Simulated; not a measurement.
# B8Os12Lu4, r2SCAN +U: a self-consistent calculation at fixed positions

Program: an electronic-structure code (development build), plane waves with its own PAW datasets. The cell is strained, with displaced atoms. It was generated, and needn't be a real material.

## Input

Lengths are in Å, energies in eV and positions fractional. Keys for the starting density, mixing and convergence are left out.

```yaml
crystal:
  lattice:
    - [2.707433, 4.692045, -3.046332]
    - [-2.713411, 4.694266, 3.044435]
    - [5.420214, -0.004682, 6.090206]
  atoms:
    - { symbol: B, position: [0.081951, 0.591517, 0.252757] }
    - { symbol: B, position: [0.591562, 0.082989, 0.74497] }
    - { symbol: B, position: [0.332206, 0.335592, 0.001662] }
    - { symbol: B, position: [0.840956, 0.833759, 0.493812] }
    - { symbol: B, position: [0.173185, 0.158232, 0.499724] }
    - { symbol: B, position: [0.674174, 0.659972, 0.995197] }
    - { symbol: B, position: [0.426996, 0.900751, 0.259619] }
    - { symbol: B, position: [0.9253, 0.416691, 0.755267] }
    - { symbol: Os, position: [0.118736, 0.87933, 0.385438], spin: 2.0 }
    - { symbol: Os, position: [0.617953, 0.370285, 0.873328], spin: 2.0 }
    - { symbol: Os, position: [0.372353, 0.622038, 0.120708], spin: 2.0 }
    - { symbol: Os, position: [0.881491, 0.133162, 0.620929], spin: 2.0 }
    - { symbol: Os, position: [0.248163, 0.244282, 0.245025], spin: 2.0 }
    - { symbol: Os, position: [0.005233, 0.490962, 0.498734], spin: 2.0 }
    - { symbol: Os, position: [0.749496, 0.74838, 0.743156], spin: 2.0 }
    - { symbol: Os, position: [0.4997, 0.002006, 0.996937], spin: 2.0 }
    - { symbol: Os, position: [0.011533, 0.511576, 0.003134], spin: 2.0 }
    - { symbol: Os, position: [0.50729, 0.994769, 0.499778], spin: 2.0 }
    - { symbol: Os, position: [0.246831, 0.256179, 0.752062], spin: 2.0 }
    - { symbol: Os, position: [0.758782, 0.753304, 0.258024], spin: 2.0 }
    - { symbol: Lu, position: [0.002105, 0.003007, 0.995452] }
    - { symbol: Lu, position: [0.500182, 0.499272, 0.507209] }
    - { symbol: Lu, position: [0.261837, 0.748972, 0.748662] }
    - { symbol: Lu, position: [0.748159, 0.239373, 0.247401] }
kpoints:
  mp_grid: { grid: [3, 3, 3], shift: [0.5, 0.0, 0.5] }
magnetization:
  spin_polarized: true
scf:
  occupations: { method: fermi_dirac }
hamiltonian:
  pseudopotentials: { kind: paw }
  xc: r2scan
  hubbard:
    projectors: all-electron-ortho-atomic
    sites: [{ species: Os, l: d, u_eff: 1.1 }]
basis:
  ecutwfc: 500
```

## Result

- Free energy: -196993.1989 eV per cell, -8208.0500 eV per atom (its zero depends on the PAW datasets)
- Energy extrapolated to zero smearing: -196992.9993 eV per cell
- Valence electrons: 316
- k-points at the start of the run: 14
- Spin: collinear, with every site's spin moment under 0.01 μB

Electrons near each atom are the smooth valence density's integral over a sphere (radii in Å: B 1.15, Os 1.40, Lu 1.40). The spheres may overlap, only waves up to 11 Å⁻¹ are summed, and the values aren't ionic charges.

| Atom | Electrons |
|---|---|
| B 1 | 3.39 |
| B 2 | 3.36 |
| B 3 | 3.51 |
| B 4 | 3.55 |
| B 5 | 3.45 |
| B 6 | 3.24 |
| B 7 | 3.30 |
| B 8 | 3.37 |
| Os 9 | 15.47 |
| Os 10 | 15.36 |
| Os 11 | 15.34 |
| Os 12 | 15.38 |
| Os 13 | 15.28 |
| Os 14 | 15.36 |
| Os 15 | 15.32 |
| Os 16 | 15.25 |
| Os 17 | 15.39 |
| Os 18 | 15.40 |
| Os 19 | 15.39 |
| Os 20 | 15.40 |
| Lu 21 | 22.95 |
| Lu 22 | 22.96 |
| Lu 23 | 22.99 |
| Lu 24 | 22.96 |

Long-wave Fourier components of the smooth valence density, as its integral over the cell times exp(-iG·r), in electrons:

| h k l | d, Å | Re | Im |
|---|---|---|---|
| 0 0 1 | 8.098 | -1.49 | 2.38 |
| 0 1 0 | 6.134 | 1.30 | -0.85 |
| 1 0 0 | 6.130 | -0.10 | -1.63 |
| 1 0 -1 | 5.110 | -2.64 | 0.31 |
| 0 1 1 | 5.108 | -1.02 | -4.43 |
| 0 1 -1 | 4.697 | 24.3 | 1.30 |
| 1 1 0 | 4.693 | 25.2 | 2.43 |
| 1 0 1 | 4.691 | 25.2 | -5.91 |
| 1 1 -1 | 4.063 | -3.56 | 0.70 |
| 1 1 1 | 4.058 | 4.02 | 4.80 |
| 1 -1 0 | 4.049 | 1.03 | 4.45 |
| 0 0 2 | 4.049 | 2.52 | -1.20 |
| 1 -1 -1 | 3.803 | 0.13 | -2.13 |
| 1 0 -2 | 3.525 | 2.80 | -3.92 |

This state isn't known to be the ground state.
